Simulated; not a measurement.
# Zn11Ge6La4Mn, PBE: a self-consistent calculation at fixed positions

Program: an electronic-structure code (development build), plane waves with its own PAW datasets. The cell is a crystal's, with a point defect. It was generated, and needn't be a real material.

## Input

Lengths are in Å, energies in eV and positions fractional. Keys for the starting density, mixing and convergence are left out.

```yaml
crystal:
  lattice:
    - [7.746456, 0.002359, -0.006938]
    - [-3.87492, 6.716227, 4.181625]
    - [-0.00747, 0.007151, 8.344807]
  atoms:
    - { symbol: Zn, position: [0.196902, 0.015691, 0.983642], spin: 0.0 }
    - { symbol: Zn, position: [0.167233, 0.988036, 0.520041], spin: 0.0 }
    - { symbol: Zn, position: [0.793302, 0.789723, 0.12397], spin: 0.0 }
    - { symbol: Zn, position: [0.818409, 0.795309, 0.606146], spin: 0.0 }
    - { symbol: Zn, position: [0.002391, 0.16538, 0.426907], spin: 0.0 }
    - { symbol: Zn, position: [0.008066, 0.196141, 0.912376], spin: 0.0 }
    - { symbol: Ge, position: [0.388048, 0.000917, 0.247653], spin: 0.0 }
    - { symbol: Ge, position: [0.390338, 0.003758, 0.762467], spin: 0.0 }
    - { symbol: Ge, position: [0.616673, 0.612265, 0.441633], spin: 0.0 }
    - { symbol: Ge, position: [0.623158, 0.628248, 0.932786], spin: 0.0 }
    - { symbol: Ge, position: [0.013859, 0.402588, 0.057933], spin: 0.0 }
    - { symbol: Ge, position: [0.995003, 0.375354, 0.577542], spin: 0.0 }
    - { symbol: La, position: [0.356874, 0.673109, 0.161733], spin: 0.0 }
    - { symbol: La, position: [0.335674, 0.667353, 0.653753], spin: 0.0 }
    - { symbol: La, position: [0.665993, 0.351672, 0.334293], spin: 0.0 }
    - { symbol: La, position: [0.654453, 0.319336, 0.858516], spin: 0.0 }
    - { symbol: Zn, position: [0.706058, 0.995427, 0.244035], spin: 0.0 }
    - { symbol: Zn, position: [0.708795, 0.006559, 0.738926], spin: 0.0 }
    - { symbol: Mn, position: [0.286766, 0.291273, 0.115519], spin: 4.5 }
    - { symbol: Zn, position: [0.297074, 0.284418, 0.588159], spin: 0.0 }
    - { symbol: Zn, position: [0.990517, 0.699367, 0.384568], spin: 0.0 }
    - { symbol: Zn, position: [0.992632, 0.70304, 0.892743], spin: 0.0 }
kpoints:
  mp_grid: { grid: [3, 3, 3], shift: [0.5, 0.5, 0.0] }
magnetization:
  spin_polarized: true
scf:
  occupations: { method: methfessel_paxton, width: 0.0642 }
hamiltonian:
  pseudopotentials: { kind: paw }
  xc: pbe
basis:
  ecutwfc: 420
```

## Result

- Free energy: -91186.6020 eV per cell, -4144.8455 eV per atom (its zero depends on the PAW datasets)
- Energy extrapolated to zero smearing: -91186.6024 eV per cell
- Valence electrons: 275
- k-points at the start of the run: 14
- Spin: collinear

Electrons near each atom are the smooth valence density's integral over a sphere (radii in Å: Zn 1.40, Ge 1.40, La 1.40, Mn 1.40). The spheres may overlap, only waves up to 11 Å⁻¹ are summed, and the values aren't ionic charges. The spin moments are the program's own, from other spheres that don't overlap.

| Atom | Electrons | Spin moment, μB |
|---|---|---|
| Zn 1 | 11.38 | 0.01 |
| Zn 2 | 11.46 | 0.01 |
| Zn 3 | 11.45 | 0.01 |
| Zn 4 | 11.48 | 0.01 |
| Zn 5 | 11.41 | 0.01 |
| Zn 6 | 11.38 | 0.01 |
| Ge 7 | 13.07 | 0.02 |
| Ge 8 | 13.10 | 0.00 |
| Ge 9 | 13.23 | 0.01 |
| Ge 10 | 13.16 | 0.00 |
| Ge 11 | 13.05 | 0.01 |
| Ge 12 | 13.05 | 0.01 |
| La 13 | 8.23 | 0.03 |
| La 14 | 8.19 | 0.04 |
| La 15 | 8.24 | 0.04 |
| La 16 | 8.26 | 0.04 |
| Zn 17 | 11.20 | 0.01 |
| Zn 18 | 11.26 | 0.01 |
| Mn 19 | 14.07 | 3.75 |
| Zn 20 | 11.27 | 0.02 |
| Zn 21 | 11.21 | 0.01 |
| Zn 22 | 11.27 | 0.01 |

Long-wave Fourier components of the smooth valence density, as its integral over the cell times exp(-iG·r), in electrons:

| h k l | d, Å | Re | Im |
|---|---|---|---|
| 0 1 1 | 7.093 | -0.58 | 0.90 |
| 0 0 1 | 7.082 | 2.02 | -0.30 |
| 0 1 0 | 6.714 | 16.7 | -0.94 |
| 1 0 0 | 6.712 | 16.5 | -0.80 |
| 1 -1 0 | 6.708 | 25.8 | -2.41 |
| 1 -1 -1 | 5.682 | -4.21 | 5.69 |
| 1 0 1 | 5.672 | -3.48 | 1.04 |
| 1 -2 -1 | 4.339 | -7.51 | -1.86 |
| 1 1 1 | 4.336 | -6.51 | 2.73 |
| 1 0 -1 | 4.336 | -3.65 | -7.62 |
| 1 -1 1 | 4.329 | -3.03 | -3.74 |
| 0 1 2 | 4.172 | -45.2 | -7.85 |
| 0 2 1 | 3.947 | 0.97 | 0.11 |
| 0 1 -1 | 3.942 | -3.47 | -5.73 |

This state isn't known to be the ground state.
